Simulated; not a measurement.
# Nb4O12K4, PBE +U: a self-consistent calculation at fixed positions

Program: an electronic-structure code (development build), plane waves with its own PAW datasets. The cell is a crystal's, with a point defect. It was generated, and needn't be a real material.

## Input

Lengths are in Å, energies in eV and positions fractional. Keys for the starting density, mixing and convergence are left out.

```yaml
crystal:
  lattice:
    - [4.01699288, 4.01699288, 0.0]
    - [-4.01699288, 4.01699288, 0.0]
    - [0.0, 0.0, 8.03398576]
  atoms:
    - { symbol: Nb, position: [0.0, 0.0, 0.0], spin: 1.0 }
    - { symbol: Nb, position: [0.0, 0.0, 0.5] }
    - { symbol: Nb, position: [0.5, 0.5, 0.0] }
    - { symbol: Nb, position: [0.5, 0.5, 0.5] }
    - { symbol: O, position: [0.257487451, 0.742512549, 0.0] }
    - { symbol: O, position: [0.25, 0.75, 0.5] }
    - { symbol: O, position: [0.742512549, 0.257487451, 0.0] }
    - { symbol: O, position: [0.75, 0.25, 0.5] }
    - { symbol: O, position: [0.257487451, 0.257487451, 0.0] }
    - { symbol: O, position: [0.25, 0.25, 0.5] }
    - { symbol: O, position: [0.742512549, 0.742512549, 0.0] }
    - { symbol: O, position: [0.75, 0.75, 0.5] }
    - { symbol: O, position: [0.0, 0.0, 0.257487451] }
    - { symbol: O, position: [0.0, 0.0, 0.742512549] }
    - { symbol: O, position: [0.5, 0.5, 0.25] }
    - { symbol: O, position: [0.5, 0.5, 0.75] }
    - { symbol: K, position: [0.5, 0.0, 0.25] }
    - { symbol: K, position: [0.5, 0.0, 0.75] }
    - { symbol: K, position: [0.0, 0.5, 0.25] }
    - { symbol: K, position: [0.0, 0.5, 0.75] }
kpoints:
  mp_grid: { grid: [3, 3, 3], shift: [0.0, 0.0, 0.0] }
magnetization:
  spin_polarized: true
scf:
  occupations: { method: fermi_dirac }
hamiltonian:
  pseudopotentials: { kind: paw }
  xc: pbe
  hubbard:
    projectors: all-electron-ortho-atomic
    sites: [{ species: Nb, l: d, u_eff: 5.39 }]
basis:
  ecutwfc: 420
total_charge: -1
```

## Result

- Free energy: -31156.5987 eV per cell, -1557.8299 eV per atom (its zero depends on the PAW datasets)
- Energy extrapolated to zero smearing: -31156.5946 eV per cell
- Valence electrons: 161
- k-points at the start of the run: 14 (the crystal's symmetry wasn't imposed)
- Spin: collinear
- Total spin moment of the cell: about 1.0 μB

Electrons near each atom are the smooth valence density's integral over a sphere (radii in Å: Nb 1.40, O 0.95, K 1.40). The spheres may overlap, only waves up to 11 Å⁻¹ are summed, and the values aren't ionic charges. The spin moments are the program's own, from other spheres that don't overlap.

| Atom | Electrons | Spin moment, μB |
|---|---|---|
| Nb 1 | 11.56 | 0.47 |
| Nb 2 | 11.98 | 0.06 |
| Nb 3 | 12.14 | 0.04 |
| Nb 4 | 11.80 | 0.03 |
| O 5 | 5.80 | -0.02 |
| O 6 | 5.79 | -0.01 |
| O 7 | 5.80 | -0.02 |
| O 8 | 5.79 | -0.01 |
| O 9 | 5.80 | -0.02 |
| O 10 | 5.79 | -0.01 |
| O 11 | 5.80 | -0.02 |
| O 12 | 5.79 | -0.01 |
| O 13 | 5.79 | -0.02 |
| O 14 | 5.79 | -0.02 |
| O 15 | 5.79 | -0.01 |
| O 16 | 5.79 | -0.01 |
| K 17 | 7.95 | 0.00 |
| K 18 | 7.95 | 0.00 |
| K 19 | 7.95 | 0.00 |
| K 20 | 7.95 | 0.00 |

Long-wave Fourier components of the smooth valence density, as its integral over the cell times exp(-iG·r), in electrons:

| h k l | d, Å | Re | Im |
|---|---|---|---|
| 0 0 1 | 8.034 | -0.47 | 0.00 |
| 0 1 0 | 5.681 | -0.99 | 0.00 |
| 1 0 0 | 5.681 | -1.04 | 0.00 |
| 0 1 1 | 4.638 | -1.50 | 0.00 |
| 0 1 -1 | 4.638 | -1.50 | 0.00 |
| 1 0 1 | 4.638 | -1.54 | 0.00 |
| 1 0 -1 | 4.638 | -1.54 | 0.00 |
| 0 0 2 | 4.017 | 29.5 | 0.00 |
| 1 1 0 | 4.017 | 29.6 | 0.00 |
| 1 -1 0 | 4.017 | 29.6 | 0.00 |
| 1 1 1 | 3.593 | -0.36 | 0.00 |
| 1 1 -1 | 3.593 | -0.36 | 0.00 |
| 1 -1 1 | 3.593 | -0.36 | 0.00 |
| 1 -1 -1 | 3.593 | -0.36 | 0.00 |

This state isn't known to be the ground state.
